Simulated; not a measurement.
# Al2H8Na2, r2SCAN: a self-consistent calculation at fixed positions

Program: an electronic-structure code (development build), plane waves with its own PAW datasets. The cell is strained, with displaced atoms. It was generated, and needn't be a real material.

## Input

Lengths are in Å, energies in eV and positions fractional. Keys for the starting density, mixing and convergence are left out.

```yaml
crystal:
  lattice:
    - [-0.151928, 5.030129, -0.131265]
    - [4.990552, -0.151928, -0.044496]
    - [2.468668, 2.584702, -5.776108]
  atoms:
    - { symbol: Al, position: [0.895312, 0.620584, 0.73696] }
    - { symbol: Al, position: [0.120779, 0.37323, 0.244809] }
    - { symbol: H, position: [0.670658, 0.326629, 0.896088] }
    - { symbol: H, position: [0.804068, 0.444435, 0.413165] }
    - { symbol: H, position: [0.917961, 0.777883, 0.921313] }
    - { symbol: H, position: [0.266988, 0.140271, 0.417267] }
    - { symbol: H, position: [0.351273, 0.692054, 0.083467] }
    - { symbol: H, position: [0.191513, 0.567426, 0.576159] }
    - { symbol: H, position: [0.059098, 0.233369, 0.091797] }
    - { symbol: H, position: [0.70623, 0.854934, 0.595368] }
    - { symbol: Na, position: [0.373668, 0.122347, 0.761554] }
    - { symbol: Na, position: [0.630798, 0.852558, 0.249376] }
kpoints:
  mp_grid: { grid: [4, 4, 3], shift: [0.5, 0.5, 0.5] }
magnetization:
  spin_polarized: false
scf:
  occupations: { method: fermi_dirac }
  lower_state_search: "off"
hamiltonian:
  pseudopotentials: { kind: paw }
  xc: r2scan
basis:
  ecutwfc: 500
```

## Result

- Free energy: -4187.5975 eV per cell, -348.9665 eV per atom (its zero depends on the PAW datasets)
- Energy extrapolated to zero smearing: -4187.5975 eV per cell
- Valence electrons: 32
- k-points at the start of the run: 24
- Spin: not polarised

Electrons near each atom are the smooth valence density's integral over a sphere (radii in Å: Al 1.40, H 0.66, Na 1.40). The spheres may overlap, only waves up to 11 Å⁻¹ are summed, and the values aren't ionic charges.

| Atom | Electrons |
|---|---|
| Al 1 | 2.42 |
| Al 2 | 2.39 |
| H 3 | 0.75 |
| H 4 | 0.69 |
| H 5 | 0.68 |
| H 6 | 0.67 |
| H 7 | 0.71 |
| H 8 | 0.73 |
| H 9 | 0.73 |
| H 10 | 0.66 |
| Na 11 | 8.19 |
| Na 12 | 8.20 |

Long-wave Fourier components of the smooth valence density, as the integral over the cell of the density times exp(-iG·r), in electrons:

| h k l | d, Å | Re | Im |
|---|---|---|---|
| 0 0 1 | 5.682 | 0.47 | 0.02 |
| 1 0 1 | 4.682 | 7.60 | -0.52 |
| 0 1 1 | 4.597 | 8.82 | 0.51 |
| 0 1 0 | 4.530 | 6.96 | 0.89 |
| 1 0 0 | 4.504 | -7.44 | 0.25 |
| 1 -1 0 | 3.649 | 0.99 | 0.03 |
| 1 1 1 | 3.432 | -1.15 | -0.06 |
| 1 -1 1 | 3.104 | 14.7 | -1.66 |
| 1 0 2 | 3.103 | 7.99 | -1.07 |
| 0 1 2 | 3.045 | -6.24 | 0.15 |
| 1 -1 -1 | 3.038 | -14.3 | 1.00 |
| 1 1 2 | 3.005 | 14.4 | 0.18 |
| 0 1 -1 | 2.987 | -7.88 | -1.06 |
| 1 0 -1 | 2.950 | -7.88 | 0.08 |

This state isn't known to be the ground state.
